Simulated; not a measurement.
# Dy2Ge6, PBE: a self-consistent calculation at fixed positions

Program: an electronic-structure code (development build), plane waves with its own PAW datasets. The cell is strained, with displaced atoms. It was generated, and needn't be a real material.

## Input

Lengths are in Å, energies in eV and positions fractional. Keys for the starting density, mixing and convergence are left out.

```yaml
crystal:
  lattice:
    - [3.909981, 0.009337, -0.03585]
    - [1.931058, -10.411457, -0.07493]
    - [0.034759, -0.021564, -3.908362]
  atoms:
    - { symbol: Dy, position: [0.392247, 0.169481, 0.739655] }
    - { symbol: Dy, position: [0.56682, 0.829818, 0.271088] }
    - { symbol: Ge, position: [0.039079, 0.930866, 0.75264] }
    - { symbol: Ge, position: [0.976962, 0.065104, 0.221171] }
    - { symbol: Ge, position: [0.791505, 0.402208, 0.756822] }
    - { symbol: Ge, position: [0.231046, 0.609829, 0.2254] }
    - { symbol: Ge, position: [0.732303, 0.614024, 0.736793] }
    - { symbol: Ge, position: [0.303871, 0.385925, 0.26981] }
kpoints:
  mp_grid: { grid: [5, 2, 5], shift: [0.5, 0.5, 0.0] }
magnetization:
  spin_polarized: false
scf:
  occupations: { method: fermi_dirac }
  lower_state_search: "off"
hamiltonian:
  pseudopotentials: { kind: paw }
  xc: pbe
basis:
  ecutwfc: 420
```

## Result

- Free energy: -46975.8916 eV per cell, -5871.9864 eV per atom (its zero depends on the PAW datasets)
- Energy extrapolated to zero smearing: -46975.1385 eV per cell
- Valence electrons: 124
- k-points at the start of the run: 25
- Spin: not polarised

Electrons near each atom are the smooth valence density's integral over a sphere (radii in Å: Dy 1.40, Ge 1.40). The spheres may overlap, only waves up to 11 Å⁻¹ are summed, and the values aren't ionic charges.

| Atom | Electrons |
|---|---|
| Dy 1 | 17.99 |
| Dy 2 | 17.96 |
| Ge 3 | 13.21 |
| Ge 4 | 13.20 |
| Ge 5 | 13.06 |
| Ge 6 | 13.01 |
| Ge 7 | 13.14 |
| Ge 8 | 13.02 |

Long-wave Fourier components of the smooth valence density, as its integral over the cell times exp(-iG·r), in electrons:

| h k l | d, Å | Re | Im |
|---|---|---|---|
| 0 1 0 | 10.416 | 1.29 | 1.16 |
| 0 2 0 | 5.208 | 7.90 | -0.15 |
| 0 0 1 | 3.908 | -0.87 | 0.44 |
| 1 0 0 | 3.846 | -4.24 | -4.07 |
| 1 1 0 | 3.839 | -4.63 | -4.08 |
| 0 1 1 | 3.672 | 15.7 | -0.97 |
| 0 1 -1 | 3.645 | -14.4 | -0.01 |
| 0 3 0 | 3.472 | -2.18 | -0.84 |
| 1 -1 0 | 3.414 | 19.3 | -2.31 |
| 1 2 0 | 3.400 | 17.7 | 0.16 |
| 0 2 1 | 3.142 | 10.6 | -2.17 |
| 0 2 -1 | 3.109 | -4.75 | -4.70 |
| 1 -2 0 | 2.858 | 31.3 | 4.20 |
| 1 3 0 | 2.844 | 30.8 | 1.40 |

This state isn't known to be the ground state.
